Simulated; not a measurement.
# O5CuBiBa2, BLYP: a self-consistent calculation at fixed positions

Program: an electronic-structure code (development build), plane waves with its own PAW datasets. The cell is a known structure type with other elements put in, at an estimated volume. It was generated, and needn't be a real material.

## Input

Lengths are in Å, energies in eV and positions fractional. Keys for the starting density, mixing and convergence are left out.

```yaml
crystal:
  lattice:
    - [3.921493, 0.0, 0.0]
    - [0.0, 3.921493, 0.0]
    - [0.0, 0.0, 9.717154]
  atoms:
    - { symbol: O, position: [0.5, 0.5, 0.0] }
    - { symbol: Cu, position: [0.0, 0.0, 0.5] }
    - { symbol: O, position: [0.5, 0.0, 0.5] }
    - { symbol: O, position: [0.0, 0.5, 0.5] }
    - { symbol: Bi, position: [0.0, 0.0, 0.0] }
    - { symbol: O, position: [0.0, 0.0, 0.3] }
    - { symbol: O, position: [0.0, 0.0, 0.7] }
    - { symbol: Ba, position: [0.5, 0.5, 0.308] }
    - { symbol: Ba, position: [0.5, 0.5, 0.692] }
kpoints:
  mp_grid: { grid: [5, 5, 2], shift: [0.5, 0.5, 0.0] }
magnetization:
  spin_polarized: false
scf:
  occupations: { method: fermi_dirac }
  lower_state_search: "off"
hamiltonian:
  pseudopotentials: { kind: paw }
  xc: blyp
basis:
  ecutwfc: 420
```

## Result

- Free energy: -33843.6881 eV per cell, -3760.4098 eV per atom (its zero depends on the PAW datasets)
- Energy extrapolated to zero smearing: -33843.6260 eV per cell
- Valence electrons: 84
- k-points at the start of the run: 12
- Spin: not polarised

Electrons near each atom are the smooth valence density's integral over a sphere (radii in Å: O 0.95, Cu 1.40, Bi 1.40, Ba 1.40). The spheres may overlap, only waves up to 11 Å⁻¹ are summed, and the values aren't ionic charges.

| Atom | Electrons |
|---|---|
| O 1 | 5.44 |
| Cu 2 | 19.46 |
| O 3 | 5.65 |
| O 4 | 5.65 |
| Bi 5 | 12.45 |
| O 6 | 5.57 |
| O 7 | 5.57 |
| Ba 8 | 7.45 |
| Ba 9 | 7.45 |

Long-wave Fourier components of the smooth valence density, as its integral over the cell times exp(-iG·r), in electrons:

| h k l | d, Å | Re | Im |
|---|---|---|---|
| 0 0 1 | 9.717 | -20.5 | 0.00 |
| 0 0 2 | 4.859 | 25.8 | 0.00 |
| 0 1 0 | 3.921 | 20.5 | 0.00 |
| 1 0 0 | 3.921 | 20.5 | 0.00 |
| 0 1 1 | 3.636 | -10.9 | 0.00 |
| 0 1 -1 | 3.636 | -10.9 | 0.00 |
| 1 0 1 | 3.636 | -10.9 | 0.00 |
| 1 0 -1 | 3.636 | -10.9 | 0.00 |
| 0 0 3 | 3.239 | 3.67 | 0.00 |
| 0 1 2 | 3.051 | 15.7 | 0.00 |
| 0 1 -2 | 3.051 | 15.7 | 0.00 |
| 1 0 2 | 3.051 | 15.7 | 0.00 |
| 1 0 -2 | 3.051 | 15.7 | 0.00 |
| 1 1 0 | 2.773 | 31.2 | 0.00 |

This state isn't known to be the ground state.
